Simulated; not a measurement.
# Rb2F6Co, PBE: a self-consistent calculation at fixed positions

Program: an electronic-structure code (development build), plane waves with its own PAW datasets. The cell is a known structure type with other elements put in, then strained and with its atoms displaced. It was generated, and needn't be a real material.

## Input

Lengths are in Å, energies in eV and positions fractional. Keys for the starting density, mixing and convergence are left out.

```yaml
crystal:
  lattice:
    - [-0.015475, 4.363512, 4.376898]
    - [4.353317, 0.007868, 4.353555]
    - [4.358351, 4.345203, 0.002835]
  atoms:
    - { symbol: Rb, position: [0.24984, 0.252036, 0.253234] }
    - { symbol: Rb, position: [0.751337, 0.764484, 0.738331] }
    - { symbol: F, position: [0.802682, 0.185847, 0.20968] }
    - { symbol: F, position: [0.199619, 0.801773, 0.189119] }
    - { symbol: F, position: [0.195057, 0.807155, 0.800346] }
    - { symbol: F, position: [0.803181, 0.191734, 0.810254] }
    - { symbol: F, position: [0.193666, 0.193453, 0.80909] }
    - { symbol: F, position: [0.805676, 0.807941, 0.199528] }
    - { symbol: Co, position: [0.998338, 0.998958, 0.004073] }
kpoints:
  mp_grid: { grid: [4, 4, 4], shift: [0.0, 0.0, 0.0] }
magnetization:
  spin_polarized: false
scf:
  occupations: { method: gaussian, width: 0.0464 }
  lower_state_search: "off"
hamiltonian:
  pseudopotentials: { kind: paw }
  xc: pbe
basis:
  ecutwfc: 420
```

## Result

- Free energy: -16513.9282 eV per cell, -1834.8809 eV per atom (its zero depends on the PAW datasets)
- Energy extrapolated to zero smearing: -16513.9080 eV per cell
- Valence electrons: 77
- k-points at the start of the run: 36
- Spin: not polarised

Electrons near each atom are the smooth valence density's integral over a sphere (radii in Å: Rb 1.40, F 0.96, Co 1.39). The spheres may overlap, only waves up to 11 Å⁻¹ are summed, and the values aren't ionic charges.

| Atom | Electrons |
|---|---|
| Rb 1 | 7.46 |
| Rb 2 | 7.46 |
| F 3 | 6.75 |
| F 4 | 6.77 |
| F 5 | 6.74 |
| F 6 | 6.76 |
| F 7 | 6.76 |
| F 8 | 6.78 |
| Co 9 | 20.77 |

Long-wave Fourier components of the smooth valence density, as its integral over the cell times exp(-iG·r), in electrons:

| h k l | d, Å | Re | Im |
|---|---|---|---|
| 1 0 0 | 5.056 | 27.7 | 0.15 |
| 1 1 1 | 5.032 | 28.1 | -0.21 |
| 0 0 1 | 5.027 | 26.9 | -0.60 |
| 0 1 0 | 5.020 | 29.0 | 0.24 |
| 1 1 0 | 4.364 | 17.9 | 1.44 |
| 0 1 1 | 4.364 | 17.5 | 0.01 |
| 1 0 1 | 4.350 | 17.9 | -1.04 |
| 1 0 -1 | 3.093 | 14.6 | -0.53 |
| 2 1 1 | 3.090 | 15.2 | -0.02 |
| 1 -1 0 | 3.084 | 15.1 | 0.92 |
| 1 2 1 | 3.078 | 15.4 | -0.23 |
| 1 1 2 | 3.077 | 14.8 | -0.89 |
| 0 1 -1 | 3.072 | 15.2 | -0.03 |
| 2 1 0 | 2.639 | 8.23 | 0.46 |

This state isn't known to be the ground state.
